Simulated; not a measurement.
# Y2Tl2O7, PBE: a self-consistent calculation at fixed positions

Program: an electronic-structure code (development build), plane waves with its own PAW datasets. The cell is a known structure type with other elements put in, at an estimated volume. It was generated, and needn't be a real material.

## Input

Lengths are in Å, energies in eV and positions fractional. Keys for the starting density, mixing and convergence are left out.

```yaml
crystal:
  lattice:
    - [3.676645, 4.796927, 0.0]
    - [3.676645, -4.796927, 0.0]
    - [1.026336, 0.0, -4.945563]
  atoms:
    - { symbol: "Y", position: [0.30629, 0.69371, 0.0] }
    - { symbol: "Y", position: [0.69371, 0.30629, 0.0] }
    - { symbol: Tl, position: [0.21793, 0.21793, 0.58666] }
    - { symbol: Tl, position: [0.78207, 0.78207, 0.41334] }
    - { symbol: O, position: [0.0, 0.0, 0.5] }
    - { symbol: O, position: [0.3796, 0.3796, 0.2845] }
    - { symbol: O, position: [0.6204, 0.6204, 0.7155] }
    - { symbol: O, position: [0.38517, 0.08623, 0.7777] }
    - { symbol: O, position: [0.91377, 0.61483, 0.2223] }
    - { symbol: O, position: [0.61483, 0.91377, 0.2223] }
    - { symbol: O, position: [0.08623, 0.38517, 0.7777] }
kpoints:
  mp_grid: { grid: [3, 3, 4], shift: [0.5, 0.5, 0.0] }
magnetization:
  spin_polarized: false
scf:
  occupations: { method: gaussian, width: 0.1866 }
  lower_state_search: "off"
hamiltonian:
  pseudopotentials: { kind: paw }
  xc: pbe
basis:
  ecutwfc: 420
```

## Result

- Free energy: -34541.4736 eV per cell, -3140.1340 eV per atom (its zero depends on the PAW datasets)
- Energy extrapolated to zero smearing: -34541.3908 eV per cell
- Valence electrons: 90
- k-points at the start of the run: 14
- Spin: not polarised

Electrons near each atom are the smooth valence density's integral over a sphere (radii in Å: Y 1.40, Tl 1.40, O 0.95). The spheres may overlap, only waves up to 11 Å⁻¹ are summed, and the values aren't ionic charges.

| Atom | Electrons |
|---|---|
| Y 1 | 8.73 |
| Y 2 | 8.73 |
| Tl 3 | 13.81 |
| Tl 4 | 13.81 |
| O 5 | 6.05 |
| O 6 | 5.86 |
| O 7 | 5.86 |
| O 8 | 5.84 |
| O 9 | 5.84 |
| O 10 | 5.84 |
| O 11 | 5.84 |

Long-wave Fourier components of the smooth valence density, as its integral over the cell times exp(-iG·r), in electrons:

| h k l | d, Å | Re | Im |
|---|---|---|---|
| 0 1 0 | 5.759 | -3.10 | 0.00 |
| 1 0 0 | 5.759 | -3.10 | 0.00 |
| 0 0 1 | 4.946 | -5.08 | 0.00 |
| 1 -1 0 | 4.797 | 17.5 | 0.00 |
| 0 1 1 | 4.095 | 2.82 | 0.00 |
| 1 0 1 | 4.095 | 2.82 | 0.00 |
| 1 1 0 | 3.600 | -16.7 | 0.00 |
| 0 1 -1 | 3.482 | -22.8 | 0.00 |
| 1 0 -1 | 3.482 | -22.8 | 0.00 |
| 1 -1 1 | 3.443 | -30.4 | 0.00 |
| 1 -1 -1 | 3.443 | -30.4 | 0.00 |
| 1 1 1 | 3.241 | 30.3 | 0.00 |
| 1 -2 0 | 2.923 | 7.96 | 0.00 |
| 2 -1 0 | 2.923 | 7.96 | 0.00 |

This state isn't known to be the ground state.
